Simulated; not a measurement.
# Os2LuGa2, PBE: a self-consistent calculation at fixed positions

Program: an electronic-structure code (development build), plane waves with its own PAW datasets. The cell is a known structure type with other elements put in, then strained and with its atoms displaced. It was generated, and needn't be a real material.

## Input

Lengths are in Å, energies in eV and positions fractional. Keys for the starting density, mixing and convergence are left out.

```yaml
crystal:
  lattice:
    - [-0.010455, 4.095099, 0.008454]
    - [4.249733, -0.010455, -0.039813]
    - [2.165898, 2.0325, -4.685226]
  atoms:
    - { symbol: Os, position: [0.767948, 0.213559, 0.520878] }
    - { symbol: Os, position: [0.199949, 0.821102, 0.473092] }
    - { symbol: Lu, position: [0.99193, 0.991147, 0.981855] }
    - { symbol: Ga, position: [0.38202, 0.373426, 0.240754] }
    - { symbol: Ga, position: [0.608056, 0.594398, 0.787128] }
kpoints:
  mp_grid: { grid: [5, 5, 4], shift: [0.5, 0.0, 0.0] }
magnetization:
  spin_polarized: false
scf:
  occupations: { method: gaussian, width: 0.0326 }
  lower_state_search: "off"
hamiltonian:
  pseudopotentials: { kind: paw }
  xc: pbe
basis:
  ecutwfc: 420
```

## Result

- Free energy: -45065.6945 eV per cell, -9013.1389 eV per atom (its zero depends on the PAW datasets)
- Energy extrapolated to zero smearing: -45065.6936 eV per cell
- Valence electrons: 83
- k-points at the start of the run: 51
- Spin: not polarised

Electrons near each atom are the smooth valence density's integral over a sphere (radii in Å: Os 1.40, Lu 1.40, Ga 1.40). The spheres may overlap, only waves up to 11 Å⁻¹ are summed, and the values aren't ionic charges.

| Atom | Electrons |
|---|---|
| Os 1 | 15.18 |
| Os 2 | 15.27 |
| Lu 3 | 22.96 |
| Ga 4 | 13.34 |
| Ga 5 | 13.00 |

Long-wave Fourier components of the smooth valence density, as its integral over the cell times exp(-iG·r), in electrons:

| h k l | d, Å | Re | Im |
|---|---|---|---|
| 0 0 1 | 4.669 | -0.88 | 1.64 |
| 0 1 1 | 3.896 | -0.28 | 3.49 |
| 0 1 0 | 3.840 | 11.2 | -1.32 |
| 1 0 0 | 3.756 | 8.50 | 0.96 |
| 1 0 1 | 3.745 | -4.19 | 3.09 |
| 1 -1 0 | 2.956 | 20.1 | -4.59 |
| 1 1 1 | 2.941 | 16.7 | 4.35 |
| 0 1 2 | 2.534 | 24.4 | 3.62 |
| 1 -1 -1 | 2.516 | 30.6 | 0.85 |
| 1 1 2 | 2.500 | 30.8 | 5.30 |
| 0 1 -1 | 2.488 | 16.6 | 1.58 |
| 1 0 -1 | 2.483 | 22.7 | -0.01 |
| 1 -1 1 | 2.479 | 28.3 | 3.72 |
| 1 1 0 | 2.477 | 32.0 | 1.85 |

This state isn't known to be the ground state.
